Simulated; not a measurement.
# FeF3Rb, PBE +U: a self-consistent calculation at fixed positions

Program: an electronic-structure code (development build), plane waves with its own PAW datasets. The cell is a known structure type with other elements put in, at an estimated volume. It was generated, and needn't be a real material.

## Input

Lengths are in Å, energies in eV and positions fractional. Keys for the starting density, mixing and convergence are left out.

```yaml
crystal:
  lattice:
    - [4.1734889, 0.0, 0.0]
    - [0.0, 4.1734889, 0.0]
    - [0.0, 0.0, 4.1734889]
  atoms:
    - { symbol: Fe, position: [0.0, 0.0, 0.0], spin: 4.0 }
    - { symbol: F, position: [0.5, 0.0, 0.0] }
    - { symbol: F, position: [0.0, 0.5, 0.0] }
    - { symbol: F, position: [0.0, 0.0, 0.5] }
    - { symbol: Rb, position: [0.5, 0.5, 0.5] }
kpoints:
  mp_grid: { grid: [4, 4, 4], shift: [0.0, 0.0, 0.0] }
magnetization:
  spin_polarized: true
scf:
  occupations: { method: fermi_dirac, width: 0.0181 }
hamiltonian:
  pseudopotentials: { kind: paw }
  xc: pbe
  hubbard:
    projectors: all-electron-ortho-atomic
    sites: [{ species: Fe, l: d, u_eff: 2.84 }]
basis:
  ecutwfc: 420
```

## Result

- Free energy: -10175.5091 eV per cell, -2035.1018 eV per atom (its zero depends on the PAW datasets)
- Energy extrapolated to zero smearing: -10175.5091 eV per cell
- Valence electrons: 46
- k-points at the start of the run: 36 (the crystal's symmetry wasn't imposed)
- Spin: collinear
- Total spin moment of the cell: about 4.0 μB

Electrons near each atom are the smooth valence density's integral over a sphere (radii in Å: Fe 1.40, F 0.96, Rb 1.40). The spheres may overlap, only waves up to 11 Å⁻¹ are summed, and the values aren't ionic charges. The spin moments are the program's own, from other spheres that don't overlap.

| Atom | Electrons | Spin moment, μB |
|---|---|---|
| Fe 1 | 15.30 | 3.47 |
| F 2 | 6.73 | 0.06 |
| F 3 | 6.73 | 0.06 |
| F 4 | 6.73 | 0.05 |
| Rb 5 | 7.47 | 0.00 |

Eigenvalues of the Hubbard occupation matrices (spin up; spin down):

- Fe 1 3d: 1.00 1.00 1.00 1.00 1.00; 0.03 0.03 0.08 0.09 0.99

Long-wave Fourier components of the smooth valence density, as its integral over the cell times exp(-iG·r), in electrons:

| h k l | d, Å | Re | Im |
|---|---|---|---|
| 0 0 1 | 4.173 | 13.4 | 0.00 |
| 0 1 0 | 4.173 | 13.4 | 0.00 |
| 1 0 0 | 4.173 | 13.4 | 0.00 |
| 0 1 1 | 2.951 | 9.78 | 0.00 |
| 0 1 -1 | 2.951 | 9.78 | 0.00 |
| 1 0 1 | 2.951 | 9.78 | 0.00 |
| 1 0 -1 | 2.951 | 9.78 | 0.00 |
| 1 1 0 | 2.951 | 9.72 | 0.00 |
| 1 -1 0 | 2.951 | 9.92 | 0.00 |
| 1 1 1 | 2.410 | -7.43 | 0.00 |
| 1 1 -1 | 2.410 | -7.43 | 0.00 |
| 1 -1 1 | 2.410 | -7.30 | 0.00 |
| 1 -1 -1 | 2.410 | -7.30 | 0.00 |
| 0 0 2 | 2.087 | 23.3 | 0.00 |

This state isn't known to be the ground state.
